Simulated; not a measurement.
# SbNiEu, PBE: a self-consistent calculation at fixed positions

Program: an electronic-structure code (development build), plane waves with its own PAW datasets. The cell is a known structure type with other elements put in, then strained and with its atoms displaced. It was generated, and needn't be a real material.

## Input

Lengths are in Å, energies in eV and positions fractional. Keys for the starting density, mixing and convergence are left out.

```yaml
crystal:
  lattice:
    - [-0.053258, 3.302532, 3.345386]
    - [3.24928, -0.045422, 3.337551]
    - [3.289307, 3.334724, -0.085449]
  atoms:
    - { symbol: Sb, position: [0.968309, 0.00709, 0.979722] }
    - { symbol: Ni, position: [0.23217, 0.222274, 0.302139], spin: 2, spin_axis: [0.70213, 0.71182, -0.01824] }
    - { symbol: Eu, position: [0.508516, 0.494808, 0.503635], spin: -7, spin_axis: [0.70213, 0.71182, -0.01824] }
kpoints:
  mp_grid: { grid: [5, 5, 5], shift: [0.0, 0.0, 0.0] }
magnetization:
  noncollinear: true
  spin_orbit: false
scf:
  occupations: { method: fermi_dirac }
hamiltonian:
  pseudopotentials: { kind: paw }
  xc: pbe
basis:
  ecutwfc: 420
```

## Result

- Free energy: -21092.3775 eV per cell, -7030.7925 eV per atom (its zero depends on the PAW datasets)
- Energy extrapolated to zero smearing: -21092.2834 eV per cell
- Valence electrons: 50
- k-points at the start of the run: 63
- Spin: spinor wavefunctions
- Total spin moment of the cell: about (-4.6, -4.6, 0.1) μB

Electrons near each atom are the smooth valence density's integral over a sphere (radii in Å: Sb 1.40, Ni 1.38, Eu 1.40). The spheres may overlap, only waves up to 11 Å⁻¹ are summed, and the values aren't ionic charges. The spin moments are the program's own, under a smooth weight round each atom that overlaps its neighbours', so an atom can show some of a neighbour's spin and they needn't add up to the total.

| Atom | Electrons | Spin moment (x, y, z), μB |
|---|---|---|
| Sb 1 | 13.15 | 0.02, 0.02, 0.00 |
| Ni 2 | 17.51 | 0.10, 0.10, 0.00 |
| Eu 3 | 14.83 | -4.38, -4.44, 0.11 |

Long-wave Fourier components of the smooth valence density, as the integral over the cell of the density times exp(-iG·r), in electrons:

| h k l | d, Å | Re | Im |
|---|---|---|---|
| 0 0 1 | 3.916 | -6.03 | -12.7 |
| 1 0 0 | 3.868 | 0.49 | -12.3 |
| 0 1 0 | 3.854 | 1.60 | -15.7 |
| 1 1 1 | 3.786 | -0.80 | 18.4 |
| 1 1 0 | 3.382 | 6.51 | -2.79 |
| 1 0 1 | 3.341 | 5.70 | 5.37 |
| 0 1 1 | 3.295 | 5.91 | 3.08 |
| 0 1 -1 | 2.405 | 25.3 | 5.01 |
| 1 0 -1 | 2.394 | 25.6 | 5.40 |
| 1 -1 0 | 2.351 | 26.0 | 0.30 |
| 2 1 1 | 2.350 | 25.5 | 3.34 |
| 1 1 2 | 2.341 | 24.8 | -2.01 |
| 1 2 1 | 2.328 | 25.8 | 3.10 |
| 1 1 -1 | 2.061 | 5.94 | -8.57 |

This state isn't known to be the ground state.
